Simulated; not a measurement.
# Be2Ho4, r2SCAN +U: a self-consistent calculation at fixed positions

Program: an electronic-structure code (development build), plane waves with its own PAW datasets. The cell is a known structure type with other elements put in, at an estimated volume. It was generated, and needn't be a real material.

## Input

Lengths are in Å, energies in eV and positions fractional. Keys for the starting density, mixing and convergence are left out.

```yaml
crystal:
  lattice:
    - [0.0, 5.345711, 0.0]
    - [6.59273, -2.672855, 0.0]
    - [2.854525, 0.0, -6.093753]
  atoms:
    - { symbol: Be, position: [0.818, 0.636, 0.631] }
    - { symbol: Be, position: [0.182, 0.364, 0.369] }
    - { symbol: Ho, position: [0.145, 0.29, 0.895] }
    - { symbol: Ho, position: [0.855, 0.71, 0.105] }
    - { symbol: Ho, position: [0.524, 0.048, 0.743] }
    - { symbol: Ho, position: [0.476, 0.952, 0.257] }
kpoints:
  mp_grid: { grid: [4, 3, 3], shift: [0.5, 0.5, 0.0] }
magnetization:
  spin_polarized: false
scf:
  occupations: { method: fermi_dirac }
hamiltonian:
  pseudopotentials: { kind: paw }
  xc: r2scan
  hubbard:
    projectors: all-electron-ortho-atomic
    sites: [{ species: Ho, l: f, u_eff: 5.18 }]
basis:
  ecutwfc: 500
```

## Result

- Free energy: -45487.5784 eV per cell, -7581.2631 eV per atom (its zero depends on the PAW datasets)
- Energy extrapolated to zero smearing: -45487.2831 eV per cell
- Valence electrons: 88
- k-points at the start of the run: 18 (the crystal's symmetry wasn't imposed)
- Spin: not polarised

Electrons near each atom are the smooth valence density's integral over a sphere (radii in Å: Be 1.31, Ho 1.40). The spheres may overlap, only waves up to 11 Å⁻¹ are summed, and the values aren't ionic charges.

| Atom | Electrons |
|---|---|
| Be 1 | 1.15 |
| Be 2 | 1.15 |
| Ho 3 | 18.70 |
| Ho 4 | 18.70 |
| Ho 5 | 18.75 |
| Ho 6 | 18.75 |

Eigenvalues of the Hubbard occupation matrices (for one spin):

- Ho 3 4f: 0.00 0.21 1.00 1.00 1.00 1.00 1.00
- Ho 4 4f: 0.00 0.21 1.00 1.00 1.00 1.00 1.00
- Ho 5 4f: 0.00 0.22 1.00 1.00 1.00 1.00 1.00
- Ho 6 4f: 0.00 0.22 1.00 1.00 1.00 1.00 1.00

Long-wave Fourier components of the smooth valence density, as its integral over the cell times exp(-iG·r), in electrons:

| h k l | d, Å | Re | Im |
|---|---|---|---|
| 0 0 1 | 6.094 | 25.5 | 0.00 |
| 0 1 0 | 5.970 | 23.9 | 0.00 |
| 0 1 1 | 5.620 | 23.3 | 0.00 |
| 1 0 0 | 4.879 | -11.8 | 0.00 |
| 1 -1 0 | 4.879 | -11.8 | 0.00 |
| 1 0 1 | 4.178 | 25.7 | 0.00 |
| 1 -1 -1 | 4.178 | 25.7 | 0.00 |
| 0 1 -1 | 3.574 | -32.0 | 0.00 |
| 1 0 -1 | 3.522 | 6.20 | 0.00 |
| 1 -1 1 | 3.522 | 6.20 | 0.00 |
| 0 1 2 | 3.349 | -1.63 | 0.00 |
| 1 1 1 | 3.332 | -24.2 | 0.01 |
| 1 -2 -1 | 3.332 | -24.2 | 0.01 |
| 0 2 1 | 3.288 | -11.9 | 0.00 |

This state isn't known to be the ground state.
